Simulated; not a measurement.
# Pb4F8, PBE: a self-consistent calculation at fixed positions

Program: an electronic-structure code (development build), plane waves with its own PAW datasets. The cell is a slab in vacuum. It was generated, and needn't be a real material.

## Input

Lengths are in Å, energies in eV and positions fractional. Keys for the starting density, mixing and convergence are left out.

```yaml
crystal:
  lattice:
    - [7.830268, 0.0, 0.0]
    - [-0.105426, -4.051055, 0.0]
    - [0.0, 0.0, 20.20287935]
  atoms:
    - { symbol: Pb, position: [0.070191, 0.177576, 0.54522937] }
    - { symbol: Pb, position: [0.90404, 0.680429, 0.3763372] }
    - { symbol: Pb, position: [0.579497, 0.723237, 0.55156136] }
    - { symbol: Pb, position: [0.395824, 0.210805, 0.39055728] }
    - { symbol: F, position: [0.08086, 0.211509, 0.43176484] }
    - { symbol: F, position: [0.903612, 0.75563, 0.51572863] }
    - { symbol: F, position: [0.594669, 0.718077, 0.36512675] }
    - { symbol: F, position: [0.385263, 0.156288, 0.58756534] }
    - { symbol: F, position: [0.80255, 0.108446, 0.62558209] }
    - { symbol: F, position: [0.139004, 0.655262, 0.63487325] }
    - { symbol: F, position: [0.301372, 0.70692, 0.474349] }
    - { symbol: F, position: [0.682304, 0.270437, 0.44624718] }
kpoints:
  mp_grid: { grid: [3, 5, 1], shift: [0.0, 0.5, 0.0] }
magnetization:
  spin_polarized: false
scf:
  occupations: { method: fermi_dirac }
hamiltonian:
  pseudopotentials: { kind: paw }
  xc: pbe
basis:
  ecutwfc: 420
```

## Result

- Free energy: -54092.1470 eV per cell, -4507.6789 eV per atom (its zero depends on the PAW datasets)
- Energy extrapolated to zero smearing: -54092.0597 eV per cell
- Valence electrons: 112
- k-points at the start of the run: 8
- Spin: not polarised

Electrons near each atom are the smooth valence density's integral over a sphere (radii in Å: Pb 1.40, F 0.96). The spheres may overlap, only waves up to 11 Å⁻¹ are summed, and the values aren't ionic charges.

| Atom | Electrons |
|---|---|
| Pb 1 | 11.76 |
| Pb 2 | 11.68 |
| Pb 3 | 11.63 |
| Pb 4 | 11.67 |
| F 5 | 6.66 |
| F 6 | 6.67 |
| F 7 | 6.64 |
| F 8 | 6.61 |
| F 9 | 6.56 |
| F 10 | 6.51 |
| F 11 | 6.61 |
| F 12 | 6.61 |

Long-wave Fourier components of the smooth valence density, as its integral over the cell times exp(-iG·r), in electrons:

| h k l | d, Å | Re | Im |
|---|---|---|---|
| 0 0 1 | 20.203 | -93.4 | -6.75 |
| 0 0 2 | 10.101 | 48.5 | 7.96 |
| 1 0 0 | 7.828 | 3.22 | 1.01 |
| 1 0 1 | 7.299 | 0.88 | 4.85 |
| 1 0 -1 | 7.299 | -6.38 | -4.52 |
| 0 0 3 | 6.734 | -1.97 | -2.43 |
| 1 0 2 | 6.187 | -2.05 | -8.20 |
| 1 0 -2 | 6.187 | 6.10 | 3.03 |
| 1 0 3 | 5.105 | -1.52 | 5.87 |
| 1 0 -3 | 5.105 | -3.10 | 1.96 |
| 0 0 4 | 5.051 | -24.4 | -6.29 |
| 1 0 4 | 4.244 | 7.93 | 0.89 |
| 1 0 -4 | 4.244 | 0.35 | -6.00 |
| 0 1 0 | 4.051 | 3.70 | 2.24 |

This state isn't known to be the ground state.
